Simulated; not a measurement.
# BAu, r2SCAN: a self-consistent calculation at fixed positions

Program: an electronic-structure code (development build), plane waves with its own PAW datasets. The system is an isolated atom, molecule or cluster in a periodic box.

## Input

Lengths are in Å, energies in eV and positions fractional. Keys for the starting density, mixing and convergence are left out.

```yaml
crystal:
  lattice:
    - [12.44003, 0.0, 0.0]
    - [0.0, 13.760339, 0.0]
    - [0.0, 0.0, 13.112105]
  atoms:
    - { symbol: B, position: [0.138143, 0.105022, 0.74691] }
    - { symbol: Au, position: [0.228243, 0.936992, 0.642482] }
kpoints:
  mp_grid: { grid: [1, 1, 1], shift: [0.0, 0.0, 0.0] }
magnetization:
  spin_polarized: false
scf:
  occupations: { method: methfessel_paxton, width: 0.241 }
  lower_state_search: "off"
hamiltonian:
  pseudopotentials: { kind: paw }
  xc: r2scan
basis:
  ecutwfc: 500
```

## Result

- Free energy: -13311.9692 eV per cell, -6655.9846 eV per atom (its zero depends on the PAW datasets)
- Energy extrapolated to zero smearing: -13311.9693 eV per cell
- Valence electrons: 22
- k-points at the start of the run: 1
- Spin: not polarised

Electrons near each atom are the smooth valence density's integral over a sphere (radii in Å: B 1.15, Au 1.40). The spheres may overlap, only waves up to 11 Å⁻¹ are summed, and the values aren't ionic charges.

| Atom | Electrons |
|---|---|
| B 1 | 1.77 |
| Au 2 | 17.62 |

Long-wave Fourier components of the smooth valence density, as its integral over the cell times exp(-iG·r), in electrons:

| h k l | d, Å | Re | Im |
|---|---|---|---|
| 0 1 0 | 13.760 | 19.4 | 5.53 |
| 0 0 1 | 13.112 | -11.7 | 17.2 |
| 1 0 0 | 12.440 | 4.27 | -20.4 |
| 0 1 1 | 9.493 | -14.4 | 10.8 |
| 0 1 -1 | 9.493 | -6.64 | -19.4 |
| 1 1 0 | 9.228 | 9.28 | -18.1 |
| 1 -1 0 | 9.228 | -2.14 | -18.1 |
| 1 0 1 | 9.025 | 14.3 | 14.8 |
| 1 0 -1 | 9.025 | -17.5 | 7.64 |
| 1 1 1 | 7.546 | 8.69 | 16.6 |
| 1 1 -1 | 7.546 | -19.8 | 2.44 |
| 1 -1 1 | 7.546 | 16.5 | 9.53 |
| 1 -1 -1 | 7.546 | -11.1 | 11.9 |
| 0 2 0 | 6.880 | 12.8 | 10.1 |

This state isn't known to be the ground state.
